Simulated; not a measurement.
# Ga9Ta3, a composed functional: a self-consistent calculation at fixed positions

Program: an electronic-structure code (development build), plane waves with its own PAW datasets. The cell is a slab in vacuum. It was generated, and needn't be a real material.

## Input

Lengths are in Å, energies in eV and positions fractional. Keys for the starting density, mixing and convergence are left out.

```yaml
crystal:
  lattice:
    - [3.986285, 0.0, 0.0]
    - [1.972805, 4.911613, 0.0]
    - [0.0, 0.0, 21.945523]
  atoms:
    - { symbol: Ga, position: [0.609468, 0.76648, 0.136151] }
    - { symbol: Ga, position: [0.748868, 0.426292, 0.29885] }
    - { symbol: Ga, position: [0.895606, 0.076733, 0.445281] }
    - { symbol: Ta, position: [0.07031, 0.830036, 0.065031] }
    - { symbol: Ta, position: [0.314034, 0.582209, 0.230397] }
    - { symbol: Ta, position: [0.333526, 0.285855, 0.388948] }
    - { symbol: Ga, position: [0.333973, 0.264598, 0.102043] }
    - { symbol: Ga, position: [0.465542, 0.951699, 0.263215] }
    - { symbol: Ga, position: [0.617656, 0.613956, 0.424532] }
    - { symbol: Ga, position: [0.716934, 0.502145, 0.012418] }
    - { symbol: Ga, position: [0.942496, 0.121618, 0.184357] }
    - { symbol: Ga, position: [0.203595, 0.777744, 0.349127] }
kpoints:
  mp_grid: { grid: [5, 4, 1], shift: [0.0, 0.5, 0.0] }
magnetization:
  spin_polarized: false
scf:
  occupations: { method: fermi_dirac }
  lower_state_search: "off"
hamiltonian:
  pseudopotentials: { kind: paw }
  xc: { exchange: r2scan, correlation: pbesol }
basis:
  ecutwfc: 500
```

## Result

- Free energy: -64020.4726 eV per cell, -5335.0394 eV per atom (its zero depends on the PAW datasets)
- Energy extrapolated to zero smearing: -64020.3714 eV per cell
- Valence electrons: 156
- k-points at the start of the run: 10
- Spin: not polarised

Electrons near each atom are the smooth valence density's integral over a sphere (radii in Å: Ga 1.40, Ta 1.40). The spheres may overlap, only waves up to 11 Å⁻¹ are summed, and the values aren't ionic charges.

| Atom | Electrons |
|---|---|
| Ga 1 | 12.33 |
| Ga 2 | 12.54 |
| Ga 3 | 12.14 |
| Ta 4 | 11.03 |
| Ta 5 | 11.36 |
| Ta 6 | 11.23 |
| Ga 7 | 12.00 |
| Ga 8 | 12.31 |
| Ga 9 | 12.21 |
| Ga 10 | 11.78 |
| Ga 11 | 12.06 |
| Ga 12 | 12.45 |

Long-wave Fourier components of the smooth valence density, as its integral over the cell times exp(-iG·r), in electrons:

| h k l | d, Å | Re | Im |
|---|---|---|---|
| 0 0 1 | 21.945 | 4.23 | -102 |
| 0 0 2 | 10.973 | -5.31 | 3.87 |
| 0 0 3 | 7.315 | 7.57 | -33.5 |
| 0 0 4 | 5.486 | -7.80 | 3.57 |
| 0 1 0 | 4.912 | -5.08 | 7.76 |
| 0 1 1 | 4.793 | 2.09 | 3.54 |
| 0 1 -1 | 4.793 | -9.59 | 5.22 |
| 0 1 2 | 4.483 | -5.62 | -12.5 |
| 0 1 -2 | 4.483 | -6.64 | 7.84 |
| 0 0 5 | 4.389 | 7.82 | -18.8 |
| 0 1 3 | 4.078 | -22.1 | 6.19 |
| 0 1 -3 | 4.078 | -21.0 | 7.71 |
| 1 0 0 | 3.699 | -12.2 | 4.10 |
| 1 1 0 | 3.688 | 19.8 | -20.9 |

This state isn't known to be the ground state.
